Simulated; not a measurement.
# LaBi2O4Br, r2SCAN: a self-consistent calculation at fixed positions

Program: an electronic-structure code (development build), plane waves with its own PAW datasets. The cell is a known structure type with other elements put in, at an estimated volume. It was generated, and needn't be a real material.

## Input

Lengths are in Å, energies in eV and positions fractional. Keys for the starting density, mixing and convergence are left out.

```yaml
crystal:
  lattice:
    - [3.862026, 0.0, 0.0]
    - [0.0, 3.862026, 0.0]
    - [0.0, 0.0, 9.320602]
  atoms:
    - { symbol: La, position: [0.0, 0.0, 0.0] }
    - { symbol: Bi, position: [0.5, 0.5, 0.7344] }
    - { symbol: Bi, position: [0.5, 0.5, 0.2656] }
    - { symbol: O, position: [0.5, 0.0, 0.847] }
    - { symbol: O, position: [0.0, 0.5, 0.847] }
    - { symbol: O, position: [0.5, 0.0, 0.153] }
    - { symbol: O, position: [0.0, 0.5, 0.153] }
    - { symbol: Br, position: [0.0, 0.0, 0.5] }
kpoints:
  mp_grid: { grid: [5, 5, 2], shift: [0.0, 0.0, 0.0] }
magnetization:
  spin_polarized: false
scf:
  occupations: { method: fermi_dirac }
  lower_state_search: "off"
hamiltonian:
  pseudopotentials: { kind: paw }
  xc: r2scan
basis:
  ecutwfc: 500
```

## Result

- Free energy: -36160.0548 eV per cell, -4520.0068 eV per atom (its zero depends on the PAW datasets)
- Energy extrapolated to zero smearing: -36160.0548 eV per cell
- Valence electrons: 72
- k-points at the start of the run: 12
- Spin: not polarised

Electrons near each atom are the smooth valence density's integral over a sphere (radii in Å: La 1.40, Bi 1.40, O 0.95, Br 1.40). The spheres may overlap, only waves up to 11 Å⁻¹ are summed, and the values aren't ionic charges.

| Atom | Electrons |
|---|---|
| La 1 | 8.41 |
| Bi 2 | 12.77 |
| Bi 3 | 12.77 |
| O 4 | 5.78 |
| O 5 | 5.78 |
| O 6 | 5.78 |
| O 7 | 5.78 |
| Br 8 | 6.10 |

Long-wave Fourier components of the smooth valence density, as its integral over the cell times exp(-iG·r), in electrons:

| h k l | d, Å | Re | Im |
|---|---|---|---|
| 0 0 1 | 9.321 | 14.0 | 0.00 |
| 0 0 2 | 4.660 | -17.1 | 0.00 |
| 0 1 0 | 3.862 | -9.37 | 0.00 |
| 1 0 0 | 3.862 | -9.37 | 0.00 |
| 0 1 1 | 3.568 | 3.45 | 0.00 |
| 0 1 -1 | 3.568 | 3.45 | 0.00 |
| 1 0 1 | 3.568 | 3.45 | 0.00 |
| 1 0 -1 | 3.568 | 3.45 | 0.00 |
| 0 0 3 | 3.107 | -12.0 | 0.00 |
| 0 1 2 | 2.974 | 22.1 | 0.00 |
| 0 1 -2 | 2.974 | 22.1 | 0.00 |
| 1 0 2 | 2.974 | 22.1 | 0.00 |
| 1 0 -2 | 2.974 | 22.1 | 0.00 |
| 1 1 0 | 2.731 | 2.81 | 0.00 |

This state isn't known to be the ground state.
